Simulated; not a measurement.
# KBr, PBE: a self-consistent calculation at fixed positions

Program: an electronic-structure code (development build), plane waves with its own PAW datasets. The cell is a known structure type with other elements put in, at an estimated volume. It was generated, and needn't be a real material.

## Input

Lengths are in Å, energies in eV and positions fractional. Keys for the starting density, mixing and convergence are left out.

```yaml
crystal:
  lattice:
    - [4.279775, 0.0, 0.0]
    - [0.0, 4.279775, 0.0]
    - [0.0, 0.0, 4.279775]
  atoms:
    - { symbol: K, position: [0.0, 0.0, 0.0] }
    - { symbol: Br, position: [0.5, 0.5, 0.5] }
kpoints:
  mp_grid: { grid: [4, 4, 4], shift: [0.0, 0.0, 0.0] }
magnetization:
  spin_polarized: false
scf:
  occupations: { method: fermi_dirac }
  lower_state_search: "off"
hamiltonian:
  pseudopotentials: { kind: paw }
  xc: pbe
basis:
  ecutwfc: 420
```

## Result

- Free energy: -4324.2735 eV per cell, -2162.1367 eV per atom (its zero depends on the PAW datasets)
- Energy extrapolated to zero smearing: -4324.2735 eV per cell
- Valence electrons: 16
- k-points at the start of the run: 10
- Spin: not polarised

Electrons near each atom are the smooth valence density's integral over a sphere (radii in Å: K 1.40, Br 1.40). The spheres may overlap, only waves up to 11 Å⁻¹ are summed, and the values aren't ionic charges.

| Atom | Electrons |
|---|---|
| K 1 | 7.78 |
| Br 2 | 6.06 |

Long-wave Fourier components of the smooth valence density, as its integral over the cell times exp(-iG·r), in electrons:

| h k l | d, Å | Re | Im |
|---|---|---|---|
| 0 0 1 | 4.280 | 1.71 | 0.00 |
| 0 1 0 | 4.280 | 1.71 | 0.00 |
| 1 0 0 | 4.280 | 1.71 | 0.00 |
| 0 1 1 | 3.026 | 8.01 | 0.00 |
| 0 1 -1 | 3.026 | 8.01 | 0.00 |
| 1 0 1 | 3.026 | 8.01 | 0.00 |
| 1 0 -1 | 3.026 | 8.01 | 0.00 |
| 1 1 0 | 3.026 | 8.01 | 0.00 |
| 1 -1 0 | 3.026 | 8.01 | 0.00 |
| 1 1 1 | 2.471 | 2.39 | 0.00 |
| 1 1 -1 | 2.471 | 2.39 | 0.00 |
| 1 -1 1 | 2.471 | 2.39 | 0.00 |
| 1 -1 -1 | 2.471 | 2.39 | 0.00 |
| 0 0 2 | 2.140 | 4.34 | 0.00 |

This state isn't known to be the ground state.
